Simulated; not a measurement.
# Ru3Zr3Si3, BLYP: a self-consistent calculation at fixed positions

Program: an electronic-structure code (development build), plane waves with its own PAW datasets. The cell is strained, with displaced atoms. It was generated, and needn't be a real material.

## Input

Lengths are in Å, energies in eV and positions fractional. Keys for the starting density, mixing and convergence are left out.

```yaml
crystal:
  lattice:
    - [3.342985, 5.850948, -0.034346]
    - [-3.345337, 5.852306, -0.045507]
    - [0.006132, -0.025327, 3.711551]
  atoms:
    - { symbol: Ru, position: [0.247692, 0.733453, 0.026958] }
    - { symbol: Ru, position: [0.746236, 0.993858, 0.005064] }
    - { symbol: Ru, position: [0.995547, 0.221214, 0.048892] }
    - { symbol: Zr, position: [0.557881, 0.431171, 0.482919] }
    - { symbol: Zr, position: [0.407095, 0.008698, 0.458212] }
    - { symbol: Zr, position: [0.999806, 0.563006, 0.552912] }
    - { symbol: Si, position: [0.96144, 0.017673, 0.50953] }
    - { symbol: Si, position: [0.313068, 0.339409, 0.981877] }
    - { symbol: Si, position: [0.691633, 0.65473, 0.984177] }
kpoints:
  mp_grid: { grid: [3, 3, 5], shift: [0.5, 0.5, 0.5] }
magnetization:
  spin_polarized: false
scf:
  occupations: { method: fermi_dirac }
  lower_state_search: "off"
hamiltonian:
  pseudopotentials: { kind: paw }
  xc: blyp
basis:
  ecutwfc: 420
```

## Result

- Free energy: -32191.1497 eV per cell, -3576.7944 eV per atom (its zero depends on the PAW datasets)
- Energy extrapolated to zero smearing: -32191.0906 eV per cell
- Valence electrons: 96
- k-points at the start of the run: 23
- Spin: not polarised

Electrons near each atom are the smooth valence density's integral over a sphere (radii in Å: Ru 1.40, Zr 1.40, Si 1.40). The spheres may overlap, only waves up to 11 Å⁻¹ are summed, and the values aren't ionic charges.

| Atom | Electrons |
|---|---|
| Ru 1 | 15.29 |
| Ru 2 | 15.40 |
| Ru 3 | 15.43 |
| Zr 4 | 10.16 |
| Zr 5 | 10.10 |
| Zr 6 | 10.27 |
| Si 7 | 4.04 |
| Si 8 | 3.94 |
| Si 9 | 3.82 |

Long-wave Fourier components of the smooth valence density, as its integral over the cell times exp(-iG·r), in electrons:

| h k l | d, Å | Re | Im |
|---|---|---|---|
| 1 1 0 | 5.851 | 7.68 | 1.81 |
| 0 1 0 | 5.808 | 6.50 | -0.55 |
| 1 0 0 | 5.806 | 6.93 | -0.78 |
| 0 0 1 | 3.711 | 14.0 | -5.56 |
| 1 2 0 | 3.370 | -16.0 | 6.02 |
| 2 1 0 | 3.369 | -12.1 | -10.9 |
| 1 -1 0 | 3.344 | -11.3 | 11.3 |
| 1 1 -1 | 3.154 | 17.1 | 5.63 |
| 0 1 -1 | 3.141 | 15.7 | 5.33 |
| 1 0 -1 | 3.132 | 14.2 | 0.28 |
| 1 0 1 | 3.122 | 10.2 | 2.16 |
| 1 1 1 | 3.115 | 8.86 | -1.58 |
| 0 1 1 | 3.114 | 10.7 | -2.10 |
| 2 2 0 | 2.926 | 3.99 | -0.87 |

This state isn't known to be the ground state.
